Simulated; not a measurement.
# CO2, CAM-B3LYP: a self-consistent calculation at fixed positions

Program: an electronic-structure code (development build), plane waves with its own PAW datasets. The system is an isolated atom, molecule or cluster in a periodic box.

## Input

Lengths are in Å, energies in eV and positions fractional. Keys for the starting density, mixing and convergence are left out.

```yaml
crystal:
  lattice:
    - [11.774767, 0.0, 0.0]
    - [0.0, 13.718353, 0.0]
    - [0.0, 0.0, 12.34846]
  atoms:
    - { symbol: C, position: [0.497767141, 0.496499646, 0.498657647] }
    - { symbol: O, position: [0.519744572, 0.587786109, 0.542056588] }
    - { symbol: O, position: [0.480255428, 0.412213891, 0.457943412] }
kpoints:
  mp_grid: { grid: [1, 1, 1], shift: [0, 0, 0] }
magnetization:
  spin_polarized: false
scf:
  occupations: { method: fermi_dirac }
hamiltonian:
  pseudopotentials: { kind: paw }
  xc: cam_b3lyp
basis:
  ecutwfc: 420
```

## Result

- Free energy: -1385.7178 eV per cell, -461.9059 eV per atom (its zero depends on the PAW datasets)
- Valence electrons: 16
- k-points at the start of the run: 1
- Spin: not polarised

Electrons near each atom are the smooth valence density's integral over a sphere (radii in Å: C 1.06, O 0.95). The spheres may overlap, only waves up to 11 Å⁻¹ are summed, and the values aren't ionic charges.

| Atom | Electrons |
|---|---|
| C 1 | 4.47 |
| O 2 | 5.59 |
| O 3 | 5.75 |

Long-wave Fourier components of the smooth valence density, as its integral over the cell times exp(-iG·r), in electrons:

| h k l | d, Å | Re | Im |
|---|---|---|---|
| 0 1 0 | 13.718 | -13.8 | -0.04 |
| 0 0 1 | 12.348 | -15.2 | -0.01 |
| 1 0 0 | 11.775 | -15.5 | -0.04 |
| 0 1 1 | 9.178 | 11.5 | 0.06 |
| 0 1 -1 | 9.178 | 14.8 | 0.03 |
| 1 1 0 | 8.935 | 12.6 | 0.08 |
| 1 -1 0 | 8.935 | 14.2 | -0.01 |
| 1 0 1 | 8.522 | 14.3 | 0.05 |
| 1 0 -1 | 8.522 | 15.0 | 0.02 |
| 1 1 1 | 7.239 | -10.0 | -0.09 |
| 1 1 -1 | 7.239 | -13.9 | -0.07 |
| 1 -1 1 | 7.239 | -14.7 | -0.01 |
| 1 -1 -1 | 7.239 | -12.2 | 0.02 |
| 0 2 0 | 6.859 | 8.33 | 0.08 |

This state isn't known to be the ground state.
